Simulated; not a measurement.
# Pt2Ge2Yb, PBE with spin-orbit coupling: a self-consistent calculation at fixed positions

Program: an electronic-structure code (development build), plane waves with its own PAW datasets. The cell is a known structure type with other elements put in, then strained and with its atoms displaced. It was generated, and needn't be a real material.

## Input

Lengths are in Å, energies in eV and positions fractional. Keys for the starting density, mixing and convergence are left out.

```yaml
crystal:
  lattice:
    - [-0.004194, 4.268051, 0.002773]
    - [4.262868, -0.004194, 0.000507]
    - [2.128728, 2.128596, -5.137417]
  atoms:
    - { symbol: Pt, position: [0.711466, 0.310771, 0.53676] }
    - { symbol: Pt, position: [0.27565, 0.823405, 0.506034] }
    - { symbol: Ge, position: [0.345303, 0.386076, 0.284773] }
    - { symbol: Ge, position: [0.713565, 0.664255, 0.695091] }
    - { symbol: Yb, position: [0.970583, 0.883919, 0.041372], spin: 1, spin_axis: [0.3575, 0.35748, -0.86279] }
kpoints:
  mp_grid: { grid: [5, 5, 4], shift: [0.5, 0.5, 0.0] }
magnetization:
  noncollinear: true
  spin_orbit: true
scf:
  occupations: { method: gaussian, width: 0.0292 }
hamiltonian:
  pseudopotentials: { kind: paw_fr }
  xc: pbe
basis:
  ecutwfc: 420
```

## Result

- Free energy: -47517.0981 eV per cell, -9503.4196 eV per atom (its zero depends on the PAW datasets)
- Energy extrapolated to zero smearing: -47517.0973 eV per cell
- Valence electrons: 88
- k-points at the start of the run: 100
- Spin: spinor wavefunctions, with every site's spin moment under 0.01 μB

Electrons near each atom are the smooth valence density's integral over a sphere (radii in Å: Pt 1.40, Ge 1.40, Yb 1.40). The spheres may overlap, only waves up to 11 Å⁻¹ are summed, and the values aren't ionic charges.

| Atom | Electrons |
|---|---|
| Pt 1 | 17.55 |
| Pt 2 | 17.43 |
| Ge 3 | 13.49 |
| Ge 4 | 14.16 |
| Yb 5 | 22.00 |

Long-wave Fourier components of the smooth valence density, as its integral over the cell times exp(-iG·r), in electrons:

| h k l | d, Å | Re | Im |
|---|---|---|---|
| 0 0 1 | 5.139 | -16.4 | -1.72 |
| 1 0 0 | 3.943 | 4.38 | 4.87 |
| 1 0 1 | 3.940 | 4.61 | 0.40 |
| 0 1 0 | 3.938 | 0.92 | 14.4 |
| 0 1 1 | 3.937 | 5.78 | 8.95 |
| 1 -1 0 | 3.019 | 13.4 | -18.8 |
| 1 1 1 | 3.013 | 12.6 | 15.5 |
| 1 0 -1 | 2.673 | 36.6 | 3.13 |
| 0 1 -1 | 2.671 | 21.9 | 9.87 |
| 0 1 2 | 2.670 | 29.7 | 4.56 |
| 1 0 2 | 2.670 | 29.1 | -5.82 |
| 1 -1 -1 | 2.604 | 19.9 | 6.90 |
| 1 -1 1 | 2.602 | 28.1 | -4.65 |
| 1 1 0 | 2.600 | 18.6 | 7.68 |

This state isn't known to be the ground state.
